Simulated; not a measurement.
# CsI, PBE: a self-consistent calculation at fixed positions

Program: an electronic-structure code (development build), plane waves with its own PAW datasets. The cell is disordered. It was generated, and needn't be a real material.

## Input

Lengths are in Å, energies in eV and positions fractional. Keys for the starting density, mixing and convergence are left out.

```yaml
crystal:
  lattice:
    - [4.45824, 0.295366, 0.007641]
    - [0.297785, 4.668562, 0.225751]
    - [-0.354058, 0.515216, 4.894684]
  atoms:
    - { symbol: Cs, position: [0.796798, 0.913447, 0.519037] }
    - { symbol: I, position: [0.38956, 0.534919, 0.046844] }
kpoints:
  mp_grid: { grid: [4, 4, 4], shift: [0.0, 0.5, 0.0] }
magnetization:
  spin_polarized: false
scf:
  occupations: { method: fermi_dirac }
  lower_state_search: "off"
hamiltonian:
  pseudopotentials: { kind: paw }
  xc: pbe
basis:
  ecutwfc: 420
```

## Result

- Free energy: -13186.5762 eV per cell, -6593.2881 eV per atom (its zero depends on the PAW datasets)
- Energy extrapolated to zero smearing: -13186.5762 eV per cell
- Valence electrons: 26
- k-points at the start of the run: 32
- Spin: not polarised

Electrons near each atom are the smooth valence density's integral over a sphere (radii in Å: Cs 1.40, I 1.40). The spheres may overlap, only waves up to 11 Å⁻¹ are summed, and the values aren't ionic charges.

| Atom | Electrons |
|---|---|
| Cs 1 | 6.69 |
| I 2 | 15.14 |

Long-wave Fourier components of the smooth valence density, as its integral over the cell times exp(-iG·r), in electrons:

| h k l | d, Å | Re | Im |
|---|---|---|---|
| 0 0 1 | 4.864 | 7.65 | -3.35 |
| 0 1 0 | 4.586 | -8.55 | 5.73 |
| 1 0 0 | 4.415 | -8.66 | -3.48 |
| 0 1 1 | 3.634 | -14.0 | 4.08 |
| 1 1 0 | 3.431 | 9.11 | 8.86 |
| 1 0 -1 | 3.414 | -6.86 | -13.1 |
| 1 0 1 | 3.141 | -11.0 | -7.10 |
| 0 1 -1 | 3.102 | -12.9 | -2.76 |
| 1 -1 0 | 2.978 | 8.33 | 9.93 |
| 1 1 1 | 2.875 | 9.88 | -1.03 |
| 1 -1 -1 | 2.741 | 1.67 | 6.81 |
| 1 1 -1 | 2.736 | 7.53 | 4.12 |
| 0 0 2 | 2.432 | 8.42 | -4.93 |
| 1 -1 1 | 2.378 | 5.16 | 3.69 |

This state isn't known to be the ground state.
